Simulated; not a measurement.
# PbS, a composed functional: a self-consistent calculation at fixed positions

Program: an electronic-structure code (development build), plane waves with its own PAW datasets. The cell matches entry 9013403 of the Crystallography Open Database, at 1.005 times its volume per atom.

## Input

Lengths are in Å, energies in eV and positions fractional. Keys for the starting density, mixing and convergence are left out.

```yaml
crystal:
  lattice:
    - [0.0, 2.97048198, 2.97048198]
    - [2.97048198, 0.0, 2.97048198]
    - [2.97048198, 2.97048198, 0.0]
  atoms:
    - { symbol: Pb, position: [0.0, 0.0, 0.0] }
    - { symbol: S, position: [0.5, 0.5, 0.5] }
kpoints:
  mp_grid: { grid: [5, 5, 5], shift: [0.0, 0.0, 0.0] }
magnetization:
  spin_polarized: false
scf:
  occupations: { method: gaussian, width: 0.1234 }
  lower_state_search: "off"
hamiltonian:
  pseudopotentials: { kind: paw }
  xc: { exchange: r2scan, correlation: pbe }
basis:
  ecutwfc: 500
```

## Result

- Free energy: -12826.3332 eV per cell, -6413.1666 eV per atom (its zero depends on the PAW datasets)
- Energy extrapolated to zero smearing: -12826.3332 eV per cell
- Valence electrons: 20
- k-points at the start of the run: 10
- Spin: not polarised

Electrons near each atom are the smooth valence density's integral over a sphere (radii in Å: Pb 1.40, S 1.32). The spheres may overlap, only waves up to 11 Å⁻¹ are summed, and the values aren't ionic charges.

| Atom | Electrons |
|---|---|
| Pb 1 | 11.82 |
| S 2 | 5.30 |

Long-wave Fourier components of the smooth valence density, as its integral over the cell times exp(-iG·r), in electrons:

| h k l | d, Å | Re | Im |
|---|---|---|---|
| 0 0 1 | 3.430 | 5.16 | 0.00 |
| 0 1 0 | 3.430 | 5.16 | 0.00 |
| 1 0 0 | 3.430 | 5.16 | 0.00 |
| 1 1 1 | 3.430 | 5.16 | 0.00 |
| 0 1 1 | 2.970 | 10.0 | 0.00 |
| 1 0 1 | 2.970 | 10.0 | 0.00 |
| 1 1 0 | 2.970 | 10.0 | 0.00 |
| 0 1 -1 | 2.100 | 5.64 | 0.00 |
| 1 0 -1 | 2.100 | 5.64 | 0.00 |
| 1 1 2 | 2.100 | 5.64 | 0.00 |
| 1 -1 0 | 2.100 | 5.64 | 0.00 |
| 1 2 1 | 2.100 | 5.64 | 0.00 |
| 2 1 1 | 2.100 | 5.64 | 0.00 |
| 0 1 2 | 1.791 | 3.18 | 0.00 |

This state isn't known to be the ground state.
